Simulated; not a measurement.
# Cu2P4Ho2, a composed functional: a self-consistent calculation at fixed positions

Program: an electronic-structure code (development build), plane waves with its own PAW datasets. The cell is strained, with displaced atoms. It was generated, and needn't be a real material.

## Input

Lengths are in Å, energies in eV and positions fractional. Keys for the starting density, mixing and convergence are left out.

```yaml
crystal:
  lattice:
    - [2.643111, 2.61968, -0.008935]
    - [2.593582, -2.57045, -0.077255]
    - [0.157654, -0.124212, -9.572405]
  atoms:
    - { symbol: Cu, position: [0.266263, 0.248308, 0.510814] }
    - { symbol: Cu, position: [0.831518, 0.769586, 0.494406] }
    - { symbol: P, position: [0.285963, 0.233568, 0.991644] }
    - { symbol: P, position: [0.771351, 0.715894, 0.999991] }
    - { symbol: Ho, position: [0.251145, 0.766574, 0.782099] }
    - { symbol: Ho, position: [0.741419, 0.273214, 0.264943] }
    - { symbol: P, position: [0.25493, 0.76426, 0.337403] }
    - { symbol: P, position: [0.759939, 0.254543, 0.670514] }
kpoints:
  mp_grid: { grid: [5, 5, 2], shift: [0.0, 0.0, 0.5] }
magnetization:
  spin_polarized: false
scf:
  occupations: { method: fermi_dirac, width: 0.0672 }
  lower_state_search: "off"
hamiltonian:
  pseudopotentials: { kind: paw }
  xc: { exchange: { pbe: 0.22, slater: 0.78 }, correlation: pbesol }
basis:
  ecutwfc: 420
```

## Result

- Free energy: -38198.5467 eV per cell, -4774.8183 eV per atom (its zero depends on the PAW datasets)
- Energy extrapolated to zero smearing: -38198.1966 eV per cell
- Valence electrons: 100
- k-points at the start of the run: 25
- Spin: not polarised

Electrons near each atom are the smooth valence density's integral over a sphere (radii in Å: Cu 1.40, P 1.39, Ho 1.40). The spheres may overlap, only waves up to 11 Å⁻¹ are summed, and the values aren't ionic charges.

| Atom | Electrons |
|---|---|
| Cu 1 | 18.92 |
| Cu 2 | 19.00 |
| P 3 | 4.44 |
| P 4 | 4.42 |
| Ho 5 | 19.20 |
| Ho 6 | 19.15 |
| P 7 | 4.90 |
| P 8 | 4.67 |

Long-wave Fourier components of the smooth valence density, as its integral over the cell times exp(-iG·r), in electrons:

| h k l | d, Å | Re | Im |
|---|---|---|---|
| 0 0 1 | 9.566 | -30.2 | 0.64 |
| 0 0 2 | 4.783 | 4.05 | 9.46 |
| 1 0 0 | 3.721 | 5.06 | -1.98 |
| 0 1 0 | 3.649 | 1.36 | -0.05 |
| 1 0 1 | 3.473 | 20.8 | -1.88 |
| 1 0 -1 | 3.463 | -33.1 | -2.88 |
| 0 1 1 | 3.458 | -25.2 | 7.73 |
| 0 1 -1 | 3.363 | 21.2 | 0.91 |
| 0 0 3 | 3.189 | -25.8 | 3.42 |
| 0 1 2 | 2.962 | -6.18 | 1.38 |
| 1 0 2 | 2.944 | 9.23 | -2.27 |
| 1 0 -2 | 2.930 | 3.25 | -2.98 |
| 0 1 -2 | 2.844 | 10.4 | 0.40 |
| 1 1 0 | 2.617 | -0.14 | 6.63 |

This state isn't known to be the ground state.
